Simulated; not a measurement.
# Rb2KF5V, a composed functional: a self-consistent calculation at fixed positions

Program: an electronic-structure code (development build), plane waves with its own PAW datasets. The cell is a crystal's, with a point defect. It was generated, and needn't be a real material.

## Input

Lengths are in Å, energies in eV and positions fractional. Keys for the starting density, mixing and convergence are left out.

```yaml
crystal:
  lattice:
    - [0.035548, 4.629898, 4.400146]
    - [4.569986, 0.001573, 4.43412]
    - [4.464858, 4.558745, 0.106701]
  atoms:
    - { symbol: Rb, position: [0.255933, 0.245973, 0.245859] }
    - { symbol: Rb, position: [0.746336, 0.752381, 0.752112] }
    - { symbol: K, position: [0.504456, 0.500688, 0.502503] }
    - { symbol: F, position: [0.773288, 0.215248, 0.226102] }
    - { symbol: F, position: [0.21764, 0.785997, 0.21677] }
    - { symbol: F, position: [0.771829, 0.218252, 0.788921] }
    - { symbol: F, position: [0.221527, 0.225184, 0.777319] }
    - { symbol: F, position: [0.788602, 0.777654, 0.211758] }
    - { symbol: V, position: [0.004884, 0.002737, 0.996094] }
kpoints:
  mp_grid: { grid: [4, 4, 4], shift: [0.5, 0.0, 0.0] }
magnetization:
  spin_polarized: false
scf:
  occupations: { method: fermi_dirac }
  lower_state_search: "off"
hamiltonian:
  pseudopotentials: { kind: paw }
  xc:
    exchange: { pbe: { weight: 1.0, kappa: 0.683, mu: 0.1067 } }
    correlation: lyp
basis:
  ecutwfc: 420
```

## Result

- Free energy: -14779.8659 eV per cell, -1642.2073 eV per atom (its zero depends on the PAW datasets)
- Energy extrapolated to zero smearing: -14779.6371 eV per cell
- Valence electrons: 75
- k-points at the start of the run: 32
- Spin: not polarised

Electrons near each atom are the smooth valence density's integral over a sphere (radii in Å: Rb 1.40, K 1.40, F 0.96, V 1.40). The spheres may overlap, only waves up to 11 Å⁻¹ are summed, and the values aren't ionic charges.

| Atom | Electrons |
|---|---|
| Rb 1 | 7.43 |
| Rb 2 | 7.43 |
| K 3 | 7.91 |
| F 4 | 6.68 |
| F 5 | 6.67 |
| F 6 | 6.67 |
| F 7 | 6.70 |
| F 8 | 6.69 |
| V 9 | 12.61 |

Long-wave Fourier components of the smooth valence density, as its integral over the cell times exp(-iG·r), in electrons:

| h k l | d, Å | Re | Im |
|---|---|---|---|
| 1 1 1 | 5.234 | 9.62 | -6.27 |
| 0 1 0 | 5.229 | 10.3 | -6.59 |
| 1 0 0 | 5.173 | 9.18 | 6.31 |
| 0 0 1 | 5.066 | 10.5 | -6.00 |
| 1 0 1 | 4.593 | 12.2 | -0.46 |
| 0 1 1 | 4.497 | 24.2 | -2.50 |
| 1 1 0 | 4.362 | 12.0 | 0.51 |
| 1 -1 0 | 3.239 | 18.6 | 0.87 |
| 2 1 1 | 3.189 | 7.35 | -0.43 |
| 1 1 2 | 3.188 | 18.4 | -1.77 |
| 1 2 1 | 3.182 | 18.3 | -2.87 |
| 0 1 -1 | 3.137 | 7.49 | 0.47 |
| 1 0 -1 | 3.082 | 17.7 | 2.19 |
| 2 0 1 | 2.767 | 0.78 | 4.87 |

This state isn't known to be the ground state.
